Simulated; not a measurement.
# Ti2YCl6Na, PBE: a self-consistent calculation at fixed positions

Program: an electronic-structure code (development build), plane waves with its own PAW datasets. The cell is a known structure type with other elements put in, at an estimated volume. It was generated, and needn't be a real material.

## Input

Lengths are in Å, energies in eV and positions fractional. Keys for the starting density, mixing and convergence are left out.

```yaml
crystal:
  lattice:
    - [0.0, 5.013323, 5.013323]
    - [5.013323, 0.0, 5.013323]
    - [5.013323, 5.013323, 0.0]
  atoms:
    - { symbol: Ti, position: [0.25, 0.25, 0.25] }
    - { symbol: Ti, position: [0.75, 0.75, 0.75] }
    - { symbol: "Y", position: [0.0, 0.0, 0.0] }
    - { symbol: Cl, position: [0.7561, 0.2439, 0.2439] }
    - { symbol: Cl, position: [0.2439, 0.7561, 0.2439] }
    - { symbol: Cl, position: [0.2439, 0.7561, 0.7561] }
    - { symbol: Cl, position: [0.7561, 0.2439, 0.7561] }
    - { symbol: Cl, position: [0.2439, 0.2439, 0.7561] }
    - { symbol: Cl, position: [0.7561, 0.7561, 0.2439] }
    - { symbol: Na, position: [0.5, 0.5, 0.5] }
kpoints:
  mp_grid: { grid: [3, 3, 3], shift: [0.0, 0.0, 0.0] }
magnetization:
  spin_polarized: false
scf:
  occupations: { method: fermi_dirac }
  lower_state_search: "off"
hamiltonian:
  pseudopotentials: { kind: paw }
  xc: pbe
basis:
  ecutwfc: 420
```

## Result

- Free energy: -16817.5550 eV per cell, -1681.7555 eV per atom (its zero depends on the PAW datasets)
- Energy extrapolated to zero smearing: -16817.1016 eV per cell
- Valence electrons: 86
- k-points at the start of the run: 4
- Spin: not polarised

Electrons near each atom are the smooth valence density's integral over a sphere (radii in Å: Ti 1.40, Y 1.40, Cl 1.28, Na 1.40). The spheres may overlap, only waves up to 11 Å⁻¹ are summed, and the values aren't ionic charges.

| Atom | Electrons |
|---|---|
| Ti 1 | 10.33 |
| Ti 2 | 10.33 |
| Y 3 | 9.29 |
| Cl 4 | 6.28 |
| Cl 5 | 6.28 |
| Cl 6 | 6.28 |
| Cl 7 | 6.28 |
| Cl 8 | 6.28 |
| Cl 9 | 6.28 |
| Na 10 | 8.52 |

Long-wave Fourier components of the smooth valence density, as its integral over the cell times exp(-iG·r), in electrons:

| h k l | d, Å | Re | Im |
|---|---|---|---|
| 0 0 1 | 5.789 | 1.90 | 0.00 |
| 0 1 0 | 5.789 | 1.90 | 0.00 |
| 1 0 0 | 5.789 | 1.90 | 0.00 |
| 1 1 1 | 5.789 | 1.90 | 0.00 |
| 0 1 1 | 5.013 | 7.74 | 0.00 |
| 1 0 1 | 5.013 | 7.74 | 0.00 |
| 1 1 0 | 5.013 | 7.74 | 0.00 |
| 0 1 -1 | 3.545 | 20.9 | 0.00 |
| 1 0 -1 | 3.545 | 20.9 | 0.00 |
| 1 1 2 | 3.545 | 20.9 | 0.00 |
| 1 2 1 | 3.545 | 20.9 | 0.00 |
| 1 -1 0 | 3.545 | 20.9 | 0.00 |
| 2 1 1 | 3.545 | 20.9 | 0.00 |
| 0 1 2 | 3.023 | -1.64 | 0.00 |

This state isn't known to be the ground state.
